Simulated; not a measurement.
# Sc4Ge4Au4, r2SCAN: a self-consistent calculation at fixed positions

Program: an electronic-structure code (development build), plane waves with its own PAW datasets. The cell is a slab in vacuum. It was generated, and needn't be a real material.

## Input

Lengths are in Å, energies in eV and positions fractional. Keys for the starting density, mixing and convergence are left out.

```yaml
crystal:
  lattice:
    - [6.97477, 0.0, 0.0]
    - [-0.044151, 4.294764, 0.0]
    - [0.0, 0.0, 18.965697]
  atoms:
    - { symbol: Sc, position: [0.979499, 0.284931, 0.097426] }
    - { symbol: Sc, position: [0.954851, 0.721461, 0.293908] }
    - { symbol: Sc, position: [0.488588, 0.233105, 0.101651] }
    - { symbol: Sc, position: [0.440625, 0.786619, 0.289402] }
    - { symbol: Ge, position: [0.267099, 0.711904, 0.16965] }
    - { symbol: Ge, position: [0.273194, 0.228584, 0.359113] }
    - { symbol: Ge, position: [0.76185, 0.707711, 0.033594] }
    - { symbol: Ge, position: [0.756251, 0.23964, 0.237723] }
    - { symbol: Au, position: [0.682167, 0.73067, 0.172262] }
    - { symbol: Au, position: [0.674759, 0.235752, 0.37004] }
    - { symbol: Au, position: [0.19258, 0.731985, 0.035481] }
    - { symbol: Au, position: [0.233672, 0.274626, 0.240471] }
kpoints:
  mp_grid: { grid: [3, 4, 1], shift: [0.0, 0.5, 0.0] }
magnetization:
  spin_polarized: false
scf:
  occupations: { method: fermi_dirac }
  lower_state_search: "off"
hamiltonian:
  pseudopotentials: { kind: paw }
  xc: r2scan
basis:
  ecutwfc: 500
```

## Result

- Free energy: -78429.3360 eV per cell, -6535.7780 eV per atom (its zero depends on the PAW datasets)
- Energy extrapolated to zero smearing: -78429.1969 eV per cell
- Valence electrons: 176
- k-points at the start of the run: 6
- Spin: not polarised

Electrons near each atom are the smooth valence density's integral over a sphere (radii in Å: Sc 1.40, Ge 1.40, Au 1.40). The spheres may overlap, only waves up to 11 Å⁻¹ are summed, and the values aren't ionic charges.

| Atom | Electrons |
|---|---|
| Sc 1 | 9.44 |
| Sc 2 | 9.35 |
| Sc 3 | 9.35 |
| Sc 4 | 9.68 |
| Ge 5 | 13.32 |
| Ge 6 | 13.11 |
| Ge 7 | 12.78 |
| Ge 8 | 13.20 |
| Au 9 | 18.11 |
| Au 10 | 17.78 |
| Au 11 | 17.82 |
| Au 12 | 18.28 |

Long-wave Fourier components of the smooth valence density, as its integral over the cell times exp(-iG·r), in electrons:

| h k l | d, Å | Re | Im |
|---|---|---|---|
| 0 0 1 | 18.966 | 39.8 | -126 |
| 0 0 2 | 9.483 | -34.8 | -21.7 |
| 1 0 0 | 6.974 | -8.73 | -2.37 |
| 1 0 1 | 6.546 | 7.51 | 7.19 |
| 1 0 -1 | 6.546 | 11.0 | -14.4 |
| 0 0 3 | 6.322 | 19.8 | -7.76 |
| 1 0 2 | 5.618 | 8.37 | -2.82 |
| 1 0 -2 | 5.618 | 11.1 | 6.98 |
| 0 0 4 | 4.741 | 1.70 | -19.7 |
| 1 0 3 | 4.684 | 11.8 | -2.05 |
| 1 0 -3 | 4.684 | 1.34 | -6.33 |
| 0 1 0 | 4.295 | -8.40 | -0.64 |
| 0 1 1 | 4.189 | -20.7 | 40.3 |
| 0 1 -1 | 4.189 | 1.78 | 31.5 |

This state isn't known to be the ground state.
